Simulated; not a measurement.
# RbHgN3O6, LDA: a self-consistent calculation at fixed positions

Program: an electronic-structure code (development build), plane waves with its own PAW datasets. The cell is a known structure type with other elements put in, then strained and with its atoms displaced. It was generated, and needn't be a real material.

## Input

Lengths are in Å, energies in eV and positions fractional. Keys for the starting density, mixing and convergence are left out.

```yaml
crystal:
  lattice:
    - [5.481049, 0.058442, -0.033713]
    - [0.058442, 5.438209, 0.0098]
    - [-0.033713, 0.0098, 5.438446]
  atoms:
    - { symbol: Rb, position: [0.012174, 0.013079, 0.003557] }
    - { symbol: Hg, position: [0.534016, 0.475667, 0.483676] }
    - { symbol: "N", position: [0.033581, 0.507887, 0.480361] }
    - { symbol: "N", position: [0.535107, 0.993236, 0.51133] }
    - { symbol: "N", position: [0.473905, 0.522239, 0.996871] }
    - { symbol: O, position: [0.027529, 0.235065, 0.509887] }
    - { symbol: O, position: [0.99607, 0.763258, 0.501241] }
    - { symbol: O, position: [0.485625, 0.984426, 0.231588] }
    - { symbol: O, position: [0.51887, 0.002906, 0.75184] }
    - { symbol: O, position: [0.223301, 0.499622, 0.987404] }
    - { symbol: O, position: [0.764272, 0.499222, 0.010176] }
kpoints:
  mp_grid: { grid: [4, 4, 4], shift: [0.5, 0.5, 0.0] }
magnetization:
  spin_polarized: false
scf:
  occupations: { method: fermi_dirac, width: 0.1498 }
  lower_state_search: "off"
hamiltonian:
  pseudopotentials: { kind: paw }
  xc: lda
total_charge: -2
basis:
  ecutwfc: 420
```

## Result

- Free energy: -21112.1624 eV per cell, -1919.2875 eV per atom (its zero depends on the PAW datasets)
- Energy extrapolated to zero smearing: -21111.7648 eV per cell
- Valence electrons: 82
- k-points at the start of the run: 32
- Spin: not polarised

Electrons near each atom are the smooth valence density's integral over a sphere (radii in Å: Rb 1.40, Hg 1.40, N 1.02, O 0.95). The spheres may overlap, only waves up to 11 Å⁻¹ are summed, and the values aren't ionic charges.

| Atom | Electrons |
|---|---|
| Rb 1 | 7.51 |
| Hg 2 | 18.60 |
| N 3 | 4.97 |
| N 4 | 5.15 |
| N 5 | 4.91 |
| O 6 | 5.52 |
| O 7 | 5.61 |
| O 8 | 5.47 |
| O 9 | 5.75 |
| O 10 | 5.64 |
| O 11 | 5.44 |

Long-wave Fourier components of the smooth valence density, as its integral over the cell times exp(-iG·r), in electrons:

| h k l | d, Å | Re | Im |
|---|---|---|---|
| 1 0 0 | 5.480 | -12.8 | 1.94 |
| 0 0 1 | 5.438 | -13.7 | -1.66 |
| 0 1 0 | 5.437 | -13.5 | -1.76 |
| 1 1 0 | 3.902 | 5.59 | -0.44 |
| 1 0 -1 | 3.884 | 7.16 | -4.43 |
| 0 1 1 | 3.852 | 6.73 | 4.08 |
| 0 1 -1 | 3.838 | 5.48 | 0.03 |
| 1 0 1 | 3.836 | 6.81 | -2.45 |
| 1 -1 0 | 3.819 | 6.23 | -2.08 |
| 1 1 -1 | 3.179 | 1.14 | -0.49 |
| 1 1 1 | 3.161 | -2.58 | -2.86 |
| 1 -1 -1 | 3.142 | -0.05 | 5.11 |
| 1 -1 1 | 3.109 | -3.56 | 3.26 |
| 2 0 0 | 2.740 | 29.8 | -9.01 |

This state isn't known to be the ground state.
